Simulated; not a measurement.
# TiS2Li, HSE06: a self-consistent calculation at fixed positions

Program: an electronic-structure code (development build), plane waves with its own PAW datasets. The cell is strained, with displaced atoms. It was generated, and needn't be a real material.

## Input

Lengths are in Å, energies in eV and positions fractional. Keys for the starting density, mixing and convergence are left out.

```yaml
crystal:
  lattice:
    - [1.728752, 2.990805, -0.000685]
    - [-1.712294, 2.981303, -0.005619]
    - [0.008826, -0.006512, 6.151443]
  atoms:
    - { symbol: Ti, position: [0.988009, 0.018335, 0.993063], spin: 1.0 }
    - { symbol: S, position: [0.323854, 0.340368, 0.243772], spin: 0.0 }
    - { symbol: S, position: [0.684035, 0.67077, 0.754097], spin: 0.0 }
    - { symbol: Li, position: [0.005327, 0.990893, 0.50694], spin: 0.0 }
kpoints:
  mp_grid: { grid: [6, 6, 3], shift: [0, 0, 0] }
magnetization:
  spin_polarized: true
scf:
  occupations: { method: gaussian, width: 0.0201 }
hamiltonian:
  pseudopotentials: { kind: paw }
  xc: hse06
basis:
  ecutwfc: 420
```

## Result

- Free energy: -4515.0945 eV per cell, -1128.7736 eV per atom (its zero depends on the PAW datasets)
- Energy extrapolated to zero smearing: -4515.0945 eV per cell
- Valence electrons: 27
- k-points at the start of the run: 56
- Spin: collinear
- Total spin moment of the cell: about 1.0 μB

Electrons near each atom are the smooth valence density's integral over a sphere (radii in Å: Ti 1.40, S 1.32, Li 1.40). The spheres may overlap, only waves up to 11 Å⁻¹ are summed, and the values aren't ionic charges. The spin moments are the program's own, from other spheres that don't overlap.

| Atom | Electrons | Spin moment, μB |
|---|---|---|
| Ti 1 | 10.91 | 0.76 |
| S 2 | 5.47 | -0.01 |
| S 3 | 5.52 | 0.00 |
| Li 4 | 2.89 | 0.00 |

Long-wave Fourier components of the smooth valence density, as its integral over the cell times exp(-iG·r), in electrons:

| h k l | d, Å | Re | Im |
|---|---|---|---|
| 0 0 1 | 6.151 | 8.10 | 0.55 |
| 0 0 2 | 3.076 | 3.51 | 0.39 |
| 1 0 0 | 2.989 | 6.82 | 0.56 |
| 1 1 0 | 2.986 | 6.09 | -0.07 |
| 0 1 0 | 2.974 | 6.33 | -0.62 |
| 1 0 1 | 2.690 | 0.84 | 1.00 |
| 1 1 -1 | 2.688 | 1.20 | -0.43 |
| 1 0 -1 | 2.687 | 8.68 | 0.07 |
| 1 1 1 | 2.684 | 8.30 | -0.13 |
| 0 1 -1 | 2.682 | 8.37 | -1.38 |
| 0 1 1 | 2.674 | 1.07 | -0.40 |
| 1 0 2 | 2.145 | 7.34 | 0.64 |
| 1 1 -2 | 2.145 | 7.69 | -0.55 |
| 0 1 -2 | 2.142 | 7.85 | -0.88 |

This state isn't known to be the ground state. A hybrid can settle in a wrong state on a partly filled d or f shell, so these values are doubtful.
